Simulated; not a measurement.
# C2Tb, PBE: a self-consistent calculation at fixed positions

Program: an electronic-structure code (development build), plane waves with its own PAW datasets. The cell is strained, with displaced atoms. It was generated, and needn't be a real material.

## Input

Lengths are in Å, energies in eV and positions fractional. Keys for the starting density, mixing and convergence are left out.

```yaml
crystal:
  lattice:
    - [0.015484, 3.742404, -0.00295]
    - [3.722449, 0.015484, 0.007697]
    - [1.862473, 1.881432, -3.159979]
  atoms:
    - { symbol: C, position: [0.376774, 0.397724, 0.206976] }
    - { symbol: C, position: [0.615929, 0.62768, 0.76764] }
    - { symbol: Tb, position: [0.0053, 0.997935, 0.995547], spin: 6, spin_axis: [1.0, 0.0, 0.0] }
kpoints:
  mp_grid: { grid: [6, 6, 6], shift: [0.5, 0.5, 0.0] }
magnetization:
  noncollinear: true
  spin_orbit: false
  spin_spiral: { q: [0.0, 0.0, 0.0] }
scf:
  occupations: { method: methfessel_paxton, width: 0.0113 }
hamiltonian:
  pseudopotentials: { kind: paw }
  xc: pbe
basis:
  ecutwfc: 420
```

## Result

- Free energy: -10445.9429 eV per cell, -3481.9810 eV per atom (its zero depends on the PAW datasets)
- Energy extrapolated to zero smearing: -10445.9429 eV per cell
- Valence electrons: 27
- k-points at the start of the run: 108
- Spin: spinor wavefunctions

Electrons near each atom are the smooth valence density's integral over a sphere (radii in Å: C 1.06, Tb 1.40). The spheres may overlap, only waves up to 11 Å⁻¹ are summed, and the values aren't ionic charges. The spin moments are the program's own, under a smooth weight round each atom that overlaps its neighbours', so an atom can show some of a neighbour's spin and they needn't add up to the total. Each is in the spiral's frame at its atom.

| Atom | Electrons | Spin moment (x, y, z), μB |
|---|---|---|
| C 1 | 4.01 | -0.01, 0.00, 0.00 |
| C 2 | 4.01 | -0.01, 0.00, 0.00 |
| Tb 3 | 16.75 | 5.62, 0.00, 0.00 |

Long-wave Fourier components of the smooth valence density, as its integral over the cell times exp(-iG·r), in electrons:

| h k l | d, Å | Re | Im |
|---|---|---|---|
| 1 0 1 | 3.223 | 8.09 | -0.49 |
| 1 0 0 | 3.219 | 8.47 | -0.49 |
| 0 1 0 | 3.214 | 8.38 | 0.46 |
| 0 1 1 | 3.202 | 8.12 | 0.50 |
| 0 0 1 | 3.162 | 12.6 | 0.39 |
| 1 1 1 | 2.650 | 14.6 | 0.17 |
| 1 -1 0 | 2.628 | 14.4 | -0.06 |
| 1 1 0 | 2.033 | 8.01 | -0.17 |
| 1 1 2 | 2.029 | 8.44 | 0.35 |
| 1 -1 1 | 2.025 | 8.26 | -0.05 |
| 1 -1 -1 | 2.017 | 8.07 | -0.57 |
| 2 0 1 | 1.871 | 8.91 | -0.01 |
| 0 2 1 | 1.861 | 8.85 | 0.21 |
| 1 0 2 | 1.838 | 7.44 | 0.29 |

This state isn't known to be the ground state. An open f shell has many self-consistent states, and a run often ends in a higher one.
